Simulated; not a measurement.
# Ce2S2, r2SCAN: a self-consistent calculation at fixed positions

Program: an electronic-structure code (development build), plane waves with its own PAW datasets. The cell is a known structure type with other elements put in, at an estimated volume. It was generated, and needn't be a real material.

## Input

Lengths are in Å, energies in eV and positions fractional. Keys for the starting density, mixing and convergence are left out.

```yaml
crystal:
  lattice:
    - [2.938326, 2.938326, 5.876652]
    - [-2.938326, 2.938326, 0.0]
    - [2.938326, 2.938326, 0.0]
  atoms:
    - { symbol: Ce, position: [0.0, 0.0, 0.0], spin: 1.0 }
    - { symbol: Ce, position: [0.5, 0.5, 0.0], spin: -1.0 }
    - { symbol: S, position: [0.0, 0.5, 0.5], spin: 0.0 }
    - { symbol: S, position: [0.5, 0.0, 0.5], spin: 0.0 }
kpoints:
  mp_grid: { grid: [3, 4, 5], shift: [0.0, 0.0, 0.0] }
magnetization:
  spin_polarized: true
scf:
  occupations: { method: tetrahedron }
hamiltonian:
  pseudopotentials: { kind: paw }
  xc: r2scan
basis:
  ecutwfc: 500
```

## Result

- Free energy: -15000.4002 eV per cell, -3750.1000 eV per atom (its zero depends on the PAW datasets)
- Valence electrons: 36
- k-points at the start of the run: 31 (the crystal's symmetry wasn't imposed)
- Spin: collinear
- Total spin moment of the cell: about 0.0 μB

Electrons near each atom are the smooth valence density's integral over a sphere (radii in Å: Ce 1.40, S 1.32). The spheres may overlap, only waves up to 11 Å⁻¹ are summed, and the values aren't ionic charges. The spin moments are the program's own, from other spheres that don't overlap.

| Atom | Electrons | Spin moment, μB |
|---|---|---|
| Ce 1 | 9.33 | 1.07 |
| Ce 2 | 9.33 | -1.07 |
| S 3 | 5.45 | 0.00 |
| S 4 | 5.45 | 0.00 |

Long-wave Fourier components of the smooth valence density, as its integral over the cell times exp(-iG·r), in electrons:

| h k l | d, Å | Re | Im |
|---|---|---|---|
| 0 0 1 | 3.393 | 4.63 | 0.00 |
| 2 0 1 | 3.393 | 4.63 | 0.00 |
| 1 1 0 | 3.393 | 4.63 | 0.00 |
| 1 -1 0 | 3.393 | 4.63 | 0.00 |
| 1 1 1 | 2.938 | 14.0 | 0.00 |
| 1 -1 1 | 2.938 | 14.0 | 0.00 |
| 2 0 0 | 2.938 | 14.0 | 0.00 |
| 2 0 2 | 2.078 | 5.58 | 0.00 |
| 0 2 0 | 2.078 | 5.57 | 0.00 |
| 1 1 -1 | 2.078 | 5.59 | 0.00 |
| 1 -1 -1 | 2.078 | 5.59 | 0.00 |
| 3 1 1 | 2.078 | 5.59 | 0.00 |
| 3 -1 1 | 2.078 | 5.59 | 0.00 |
| 1 -1 2 | 1.772 | 0.93 | 0.00 |

This state isn't known to be the ground state. An open f shell has many self-consistent states, and a run often ends in a higher one.
